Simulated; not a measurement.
# Sc2Au2Si2, PBE: a self-consistent calculation at fixed positions

Program: an electronic-structure code (development build), plane waves with its own PAW datasets. The cell is strained, with displaced atoms. It was generated, and needn't be a real material.

## Input

Lengths are in Å, energies in eV and positions fractional. Keys for the starting density, mixing and convergence are left out.

```yaml
crystal:
  lattice:
    - [4.296214, -0.073763, 0.018984]
    - [-2.211988, 3.63469, -0.038831]
    - [0.030663, -0.054717, 6.942764]
  atoms:
    - { symbol: Sc, position: [0.940061, 0.968093, 0.473306] }
    - { symbol: Au, position: [0.661883, 0.412305, 0.213309] }
    - { symbol: Au, position: [0.709961, 0.343461, 0.79085] }
    - { symbol: Sc, position: [0.004686, 0.058148, 0.023482] }
    - { symbol: Si, position: [0.296793, 0.624389, 0.2749] }
    - { symbol: Si, position: [0.308902, 0.630997, 0.718664] }
kpoints:
  mp_grid: { grid: [5, 5, 3], shift: [0.0, 0.0, 0.0] }
magnetization:
  spin_polarized: false
scf:
  occupations: { method: gaussian, width: 0.1229 }
  lower_state_search: "off"
hamiltonian:
  pseudopotentials: { kind: paw }
  xc: pbe
basis:
  ecutwfc: 420
```

## Result

- Free energy: -31844.7565 eV per cell, -5307.4594 eV per atom (its zero depends on the PAW datasets)
- Energy extrapolated to zero smearing: -31844.7501 eV per cell
- Valence electrons: 68
- k-points at the start of the run: 38
- Spin: not polarised

Electrons near each atom are the smooth valence density's integral over a sphere (radii in Å: Sc 1.40, Au 1.40, Si 1.40). The spheres may overlap, only waves up to 11 Å⁻¹ are summed, and the values aren't ionic charges.

| Atom | Electrons |
|---|---|
| Sc 1 | 9.60 |
| Au 2 | 18.29 |
| Au 3 | 18.12 |
| Sc 4 | 9.68 |
| Si 5 | 3.83 |
| Si 6 | 3.58 |

Long-wave Fourier components of the smooth valence density, as the integral over the cell of the density times exp(-iG·r), in electrons:

| h k l | d, Å | Re | Im |
|---|---|---|---|
| 0 0 1 | 6.942 | 7.21 | -3.14 |
| 1 -1 0 | 3.745 | 3.61 | -17.0 |
| 1 0 0 | 3.632 | 2.52 | 23.9 |
| 0 1 0 | 3.596 | -7.32 | -17.0 |
| 0 0 2 | 3.471 | -12.5 | 0.78 |
| 1 -1 1 | 3.317 | -4.86 | -15.0 |
| 1 -1 -1 | 3.275 | 0.50 | 5.57 |
| 1 0 -1 | 3.219 | -0.52 | 2.00 |
| 1 0 1 | 3.217 | -2.62 | 4.52 |
| 0 1 -1 | 3.214 | -7.63 | -9.79 |
| 0 1 1 | 3.172 | -0.56 | -6.39 |
| 1 -1 2 | 2.566 | 15.6 | 13.9 |
| 1 -1 -2 | 2.526 | 16.4 | 19.7 |
| 0 1 -2 | 2.517 | 21.7 | 8.69 |

This state isn't known to be the ground state.
